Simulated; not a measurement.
# Ge2Co, PBEsol: a self-consistent calculation at fixed positions

Program: an electronic-structure code (development build), plane waves with its own PAW datasets. The cell is a known structure type with other elements put in, at an estimated volume. It was generated, and needn't be a real material.

## Input

Lengths are in Å, energies in eV and positions fractional. Keys for the starting density, mixing and convergence are left out.

```yaml
crystal:
  lattice:
    - [0.0, 3.231013, 0.0]
    - [3.231013, 0.0, 0.0]
    - [1.615507, 1.615507, -3.986214]
  atoms:
    - { symbol: Ge, position: [0.3333, 0.3333, 0.3334] }
    - { symbol: Ge, position: [0.6667, 0.6667, 0.6666] }
    - { symbol: Co, position: [0.0, 0.0, 0.0] }
kpoints:
  mp_grid: { grid: [6, 6, 5], shift: [0.5, 0.5, 0.0] }
magnetization:
  spin_polarized: false
scf:
  occupations: { method: fermi_dirac }
  lower_state_search: "off"
hamiltonian:
  pseudopotentials: { kind: paw }
  xc: pbesol
basis:
  ecutwfc: 420
```

## Result

- Free energy: -13599.6071 eV per cell, -4533.2024 eV per atom (its zero depends on the PAW datasets)
- Energy extrapolated to zero smearing: -13599.5751 eV per cell
- Valence electrons: 45
- k-points at the start of the run: 54
- Spin: not polarised

Electrons near each atom are the smooth valence density's integral over a sphere (radii in Å: Ge 1.40, Co 1.39). The spheres may overlap, only waves up to 11 Å⁻¹ are summed, and the values aren't ionic charges.

| Atom | Electrons |
|---|---|
| Ge 1 | 13.26 |
| Ge 2 | 13.26 |
| Co 3 | 16.85 |

Long-wave Fourier components of the smooth valence density, as its integral over the cell times exp(-iG·r), in electrons:

| h k l | d, Å | Re | Im |
|---|---|---|---|
| 0 0 1 | 3.986 | 3.15 | 0.00 |
| 0 1 0 | 2.994 | 2.99 | 0.00 |
| 0 1 1 | 2.994 | 2.99 | 0.00 |
| 1 0 0 | 2.994 | 2.99 | 0.00 |
| 1 0 1 | 2.994 | 2.99 | 0.00 |
| 1 1 1 | 2.285 | 26.8 | 0.00 |
| 1 -1 0 | 2.285 | 26.8 | 0.00 |
| 0 1 2 | 2.052 | 24.6 | 0.00 |
| 0 1 -1 | 2.052 | 24.6 | 0.00 |
| 1 0 2 | 2.052 | 24.6 | 0.00 |
| 1 0 -1 | 2.052 | 24.6 | 0.00 |
| 0 0 2 | 1.993 | 2.27 | 0.00 |
| 1 1 0 | 1.982 | 2.20 | 0.00 |
| 1 1 2 | 1.982 | 2.20 | 0.00 |

This state isn't known to be the ground state.
